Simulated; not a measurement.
# As4Se6, a composed functional: a self-consistent calculation at fixed positions

Program: an electronic-structure code (development build), plane waves with its own PAW datasets. The cell is a known structure type with other elements put in, at an estimated volume. It was generated, and needn't be a real material.

## Input

Lengths are in Å, energies in eV and positions fractional. Keys for the starting density, mixing and convergence are left out.

```yaml
crystal:
  lattice:
    - [0.0, 3.847173, 0.0]
    - [6.864694, -1.923586, 0.0]
    - [0.846808, 0.0, -9.414084]
  atoms:
    - { symbol: As, position: [0.61211, 0.22422, 0.55831] }
    - { symbol: As, position: [0.38789, 0.77578, 0.44169] }
    - { symbol: As, position: [0.20338, 0.40676, 0.85871] }
    - { symbol: As, position: [0.79662, 0.59324, 0.14129] }
    - { symbol: Se, position: [0.02929, 0.05858, 0.71286] }
    - { symbol: Se, position: [0.97071, 0.94142, 0.28714] }
    - { symbol: Se, position: [0.77848, 0.55696, 0.66021] }
    - { symbol: Se, position: [0.22152, 0.44304, 0.33979] }
    - { symbol: Se, position: [0.37395, 0.7479, 0.9647] }
    - { symbol: Se, position: [0.62605, 0.2521, 0.0353] }
kpoints:
  mp_grid: { grid: [5, 3, 2], shift: [0.0, 0.0, 0.5] }
magnetization:
  spin_polarized: false
scf:
  occupations: { method: fermi_dirac }
  lower_state_search: "off"
hamiltonian:
  pseudopotentials: { kind: paw }
  xc: { exchange: r2scan, correlation: pbe }
basis:
  ecutwfc: 500
```

## Result

- Free energy: -52321.8954 eV per cell, -5232.1895 eV per atom (its zero depends on the PAW datasets)
- Energy extrapolated to zero smearing: -52321.8942 eV per cell
- Valence electrons: 156
- k-points at the start of the run: 15
- Spin: not polarised

Electrons near each atom are the smooth valence density's integral over a sphere (radii in Å: As 1.40, Se 1.40). The spheres may overlap, only waves up to 11 Å⁻¹ are summed, and the values aren't ionic charges.

| Atom | Electrons |
|---|---|
| As 1 | 13.74 |
| As 2 | 13.74 |
| As 3 | 13.69 |
| As 4 | 13.69 |
| Se 5 | 14.90 |
| Se 6 | 14.90 |
| Se 7 | 14.93 |
| Se 8 | 14.93 |
| Se 9 | 14.91 |
| Se 10 | 14.91 |

Long-wave Fourier components of the smooth valence density, as the integral over the cell of the density times exp(-iG·r), in electrons:

| h k l | d, Å | Re | Im |
|---|---|---|---|
| 0 0 1 | 9.414 | -2.18 | 0.00 |
| 0 1 0 | 6.837 | -18.8 | 0.00 |
| 0 1 1 | 5.784 | 5.78 | 0.00 |
| 0 1 -1 | 5.311 | -25.1 | 0.00 |
| 0 0 2 | 4.707 | 2.13 | 0.00 |
| 0 1 2 | 4.050 | -14.1 | 0.00 |
| 0 1 -2 | 3.724 | 5.00 | 0.00 |
| 1 0 0 | 3.703 | 0.66 | 0.00 |
| 1 -1 0 | 3.703 | 0.66 | 0.00 |
| 1 -1 -1 | 3.475 | -5.11 | 0.00 |
| 1 0 1 | 3.475 | -5.11 | 0.00 |
| 0 2 0 | 3.418 | -0.39 | 0.00 |
| 1 0 -1 | 3.418 | -3.85 | 0.00 |
| 1 -1 1 | 3.418 | -3.85 | 0.00 |

This state isn't known to be the ground state.
